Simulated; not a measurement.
# Ru2Si2Ho, PBEsol: a self-consistent calculation at fixed positions

Program: an electronic-structure code (development build), plane waves with its own PAW datasets. The cell is a crystal's, with a point defect. It was generated, and needn't be a real material.

## Input

Lengths are in Å, energies in eV and positions fractional. Keys for the starting density, mixing and convergence are left out.

```yaml
crystal:
  lattice:
    - [-0.003684, 3.975653, -0.013823]
    - [3.969919, -0.003684, -0.021762]
    - [2.008199, 2.001916, -4.609063]
  atoms:
    - { symbol: Ru, position: [0.766011, 0.269183, 0.483409] }
    - { symbol: Si, position: [0.240387, 0.760385, 0.496285] }
    - { symbol: Ho, position: [0.012233, 0.001737, 0.994955] }
    - { symbol: Si, position: [0.376036, 0.372315, 0.236514] }
    - { symbol: Ru, position: [0.634409, 0.629712, 0.758141] }
kpoints:
  mp_grid: { grid: [5, 5, 4], shift: [0.5, 0.5, 0.5] }
magnetization:
  spin_polarized: false
scf:
  occupations: { method: fermi_dirac }
  lower_state_search: "off"
hamiltonian:
  pseudopotentials: { kind: paw }
  xc: pbesol
basis:
  ecutwfc: 420
```

## Result

- Free energy: -24082.7350 eV per cell, -4816.5470 eV per atom (its zero depends on the PAW datasets)
- Energy extrapolated to zero smearing: -24082.3951 eV per cell
- Valence electrons: 61
- k-points at the start of the run: 50
- Spin: not polarised

Electrons near each atom are the smooth valence density's integral over a sphere (radii in Å: Ru 1.40, Si 1.40, Ho 1.40). The spheres may overlap, only waves up to 11 Å⁻¹ are summed, and the values aren't ionic charges.

| Atom | Electrons |
|---|---|
| Ru 1 | 15.84 |
| Si 2 | 4.13 |
| Ho 3 | 19.17 |
| Si 4 | 4.51 |
| Ru 5 | 16.00 |

Long-wave Fourier components of the smooth valence density, as its integral over the cell times exp(-iG·r), in electrons:

| h k l | d, Å | Re | Im |
|---|---|---|---|
| 0 0 1 | 4.591 | 2.88 | 9.54 |
| 0 1 1 | 3.658 | 5.43 | 3.67 |
| 1 0 1 | 3.658 | 5.03 | -16.2 |
| 1 0 0 | 3.639 | 7.80 | 15.6 |
| 0 1 0 | 3.629 | 5.09 | -2.69 |
| 1 -1 0 | 2.812 | 12.9 | -1.47 |
| 1 1 1 | 2.806 | 12.9 | -0.85 |
| 0 1 2 | 2.437 | 17.2 | -12.3 |
| 1 0 2 | 2.433 | 15.5 | 1.16 |
| 1 0 -1 | 2.417 | 15.5 | -3.26 |
| 0 1 -1 | 2.411 | 18.7 | 11.7 |
| 1 1 2 | 2.408 | 21.0 | 6.64 |
| 1 -1 -1 | 2.401 | 19.5 | -8.81 |
| 1 -1 1 | 2.395 | 19.9 | 7.69 |

This state isn't known to be the ground state.
